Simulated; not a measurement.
# Se8B4Hf2, a composed functional: a self-consistent calculation at fixed positions

Program: an electronic-structure code (development build), plane waves with its own PAW datasets. The cell is a known structure type with other elements put in, at an estimated volume. It was generated, and needn't be a real material.

## Input

Lengths are in Å, energies in eV and positions fractional. Keys for the starting density, mixing and convergence are left out.

```yaml
crystal:
  lattice:
    - [6.640805, 0.0, 0.0]
    - [3.320402, -7.843023, 0.0]
    - [2.155491, 0.0, -5.626694]
  atoms:
    - { symbol: Se, position: [0.27856, 0.02848, 0.75774] }
    - { symbol: Se, position: [0.30704, 0.97152, 0.25774] }
    - { symbol: B, position: [0.8687, 0.7326, 0.6278] }
    - { symbol: B, position: [0.6013, 0.2674, 0.1278] }
    - { symbol: B, position: [0.4515, 0.0402, 0.9419] }
    - { symbol: B, position: [0.4917, 0.9598, 0.4419] }
    - { symbol: Se, position: [0.42618, 0.27344, 0.9512] }
    - { symbol: Se, position: [0.69962, 0.72656, 0.4512] }
    - { symbol: Hf, position: [0.89504, 0.3074, 0.53438] }
    - { symbol: Hf, position: [0.20244, 0.6926, 0.03438] }
    - { symbol: Se, position: [0.6853, 0.09604, 0.3305] }
    - { symbol: Se, position: [0.78134, 0.90396, 0.8305] }
    - { symbol: Se, position: [0.14694, 0.5682, 0.5744] }
    - { symbol: Se, position: [0.71514, 0.4318, 0.0744] }
kpoints:
  mp_grid: { grid: [3, 3, 3], shift: [0.0, 0.5, 0.0] }
magnetization:
  spin_polarized: false
scf:
  occupations: { method: fermi_dirac }
  lower_state_search: "off"
hamiltonian:
  pseudopotentials: { kind: paw }
  xc: { exchange: pbe, correlation: lda }
basis:
  ecutwfc: 420
```

## Result

- Free energy: -76303.8387 eV per cell, -5450.2742 eV per atom (its zero depends on the PAW datasets)
- Energy extrapolated to zero smearing: -76303.6439 eV per cell
- Valence electrons: 192
- k-points at the start of the run: 10
- Spin: not polarised

Electrons near each atom are the smooth valence density's integral over a sphere (radii in Å: Se 1.40, B 1.15, Hf 1.40). The spheres may overlap, only waves up to 11 Å⁻¹ are summed, and the values aren't ionic charges.

| Atom | Electrons |
|---|---|
| Se 1 | 15.52 |
| Se 2 | 15.52 |
| B 3 | 3.79 |
| B 4 | 3.79 |
| B 5 | 3.60 |
| B 6 | 3.60 |
| Se 7 | 15.58 |
| Se 8 | 15.58 |
| Hf 9 | 23.57 |
| Hf 10 | 23.57 |
| Se 11 | 15.58 |
| Se 12 | 15.58 |
| Se 13 | 15.32 |
| Se 14 | 15.32 |

Long-wave Fourier components of the smooth valence density, as its integral over the cell times exp(-iG·r), in electrons:

| h k l | d, Å | Re | Im |
|---|---|---|---|
| 0 1 0 | 7.843 | 9.95 | 0.00 |
| 1 0 0 | 5.767 | -2.27 | 3.99 |
| 1 1 0 | 5.767 | -2.27 | 3.99 |
| 1 0 1 | 4.930 | -17.0 | -13.4 |
| 1 1 1 | 4.930 | 17.0 | 13.4 |
| 0 1 1 | 4.572 | 0.36 | 6.94 |
| 0 1 -1 | 4.572 | -0.36 | 6.94 |
| 1 2 0 | 3.997 | -42.5 | -14.6 |
| 1 -1 0 | 3.997 | -42.5 | -14.6 |
| 0 2 0 | 3.921 | -5.49 | 0.00 |
| 1 2 1 | 3.684 | -2.00 | 16.6 |
| 1 -1 1 | 3.684 | 2.00 | -16.6 |
| 1 0 -1 | 3.489 | -30.7 | -40.4 |
| 1 1 -1 | 3.489 | 30.7 | 40.4 |

This state isn't known to be the ground state.
